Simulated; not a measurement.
# Au2F12Ca, a composed functional: a self-consistent calculation at fixed positions

Program: an electronic-structure code (development build), plane waves with its own PAW datasets. The cell is strained, with displaced atoms. It was generated, and needn't be a real material.

## Input

Lengths are in Å, energies in eV and positions fractional. Keys for the starting density, mixing and convergence are left out.

```yaml
crystal:
  lattice:
    - [5.130117, 0.003968, -0.011221]
    - [0.003968, 5.098277, 0.015568]
    - [-0.018843, 0.026141, 8.476422]
  atoms:
    - { symbol: Au, position: [0.987612, 0.491771, 0.275982] }
    - { symbol: Au, position: [0.50703, 0.004619, 0.722623] }
    - { symbol: F, position: [0.263695, 0.756693, 0.282716] }
    - { symbol: F, position: [0.758127, 0.738691, 0.716106] }
    - { symbol: F, position: [0.741739, 0.232049, 0.271216] }
    - { symbol: F, position: [0.248631, 0.269436, 0.723942] }
    - { symbol: F, position: [0.00308, 0.508466, 0.058682] }
    - { symbol: F, position: [0.477226, 0.004689, 0.946394] }
    - { symbol: F, position: [0.997281, 0.490677, 0.500582] }
    - { symbol: F, position: [0.50517, 0.022118, 0.50646] }
    - { symbol: Ca, position: [0.994235, 0.998302, 0.996717] }
    - { symbol: F, position: [0.270881, 0.232761, 0.278801] }
    - { symbol: F, position: [0.242814, 0.731399, 0.727292] }
    - { symbol: F, position: [0.73267, 0.765658, 0.278894] }
    - { symbol: F, position: [0.773749, 0.248949, 0.720518] }
kpoints:
  mp_grid: { grid: [4, 4, 2], shift: [0.5, 0.0, 0.0] }
magnetization:
  spin_polarized: false
scf:
  occupations: { method: cold, width: 0.0466 }
  lower_state_search: "off"
hamiltonian:
  pseudopotentials: { kind: paw }
  xc: { exchange: { rpw86: 0.15, b88: 0.85 }, correlation: pbe }
basis:
  ecutwfc: 420
```

## Result

- Free energy: -37930.1333 eV per cell, -2528.6756 eV per atom (its zero depends on the PAW datasets)
- Energy extrapolated to zero smearing: -37930.1333 eV per cell
- Valence electrons: 132
- k-points at the start of the run: 16
- Spin: not polarised

Electrons near each atom are the smooth valence density's integral over a sphere (radii in Å: Au 1.40, F 0.96, Ca 1.40). The spheres may overlap, only waves up to 11 Å⁻¹ are summed, and the values aren't ionic charges.

| Atom | Electrons |
|---|---|
| Au 1 | 18.92 |
| Au 2 | 19.08 |
| F 3 | 6.64 |
| F 4 | 6.70 |
| F 5 | 6.73 |
| F 6 | 6.69 |
| F 7 | 6.78 |
| F 8 | 6.74 |
| F 9 | 6.64 |
| F 10 | 6.69 |
| Ca 11 | 8.14 |
| F 12 | 6.63 |
| F 13 | 6.65 |
| F 14 | 6.66 |
| F 15 | 6.71 |

Long-wave Fourier components of the smooth valence density, as its integral over the cell times exp(-iG·r), in electrons:

| h k l | d, Å | Re | Im |
|---|---|---|---|
| 0 0 1 | 8.476 | -7.61 | 0.24 |
| 1 0 0 | 5.130 | 6.70 | 1.28 |
| 0 1 0 | 5.098 | 7.78 | -2.19 |
| 1 0 -1 | 4.397 | 6.18 | 27.5 |
| 0 1 1 | 4.381 | 6.79 | 30.2 |
| 1 0 1 | 4.380 | 8.11 | -30.3 |
| 0 1 -1 | 4.357 | 7.00 | -27.9 |
| 0 0 2 | 4.238 | -44.7 | -0.83 |
| 1 1 0 | 3.619 | -43.0 | 0.84 |
| 1 -1 0 | 3.613 | -43.2 | 0.23 |
| 1 -1 -1 | 3.333 | 11.4 | -1.15 |
| 1 1 1 | 3.330 | 8.50 | -0.38 |
| 1 1 -1 | 3.327 | 13.5 | -0.48 |
| 1 -1 1 | 3.315 | 9.14 | -0.51 |

This state isn't known to be the ground state.
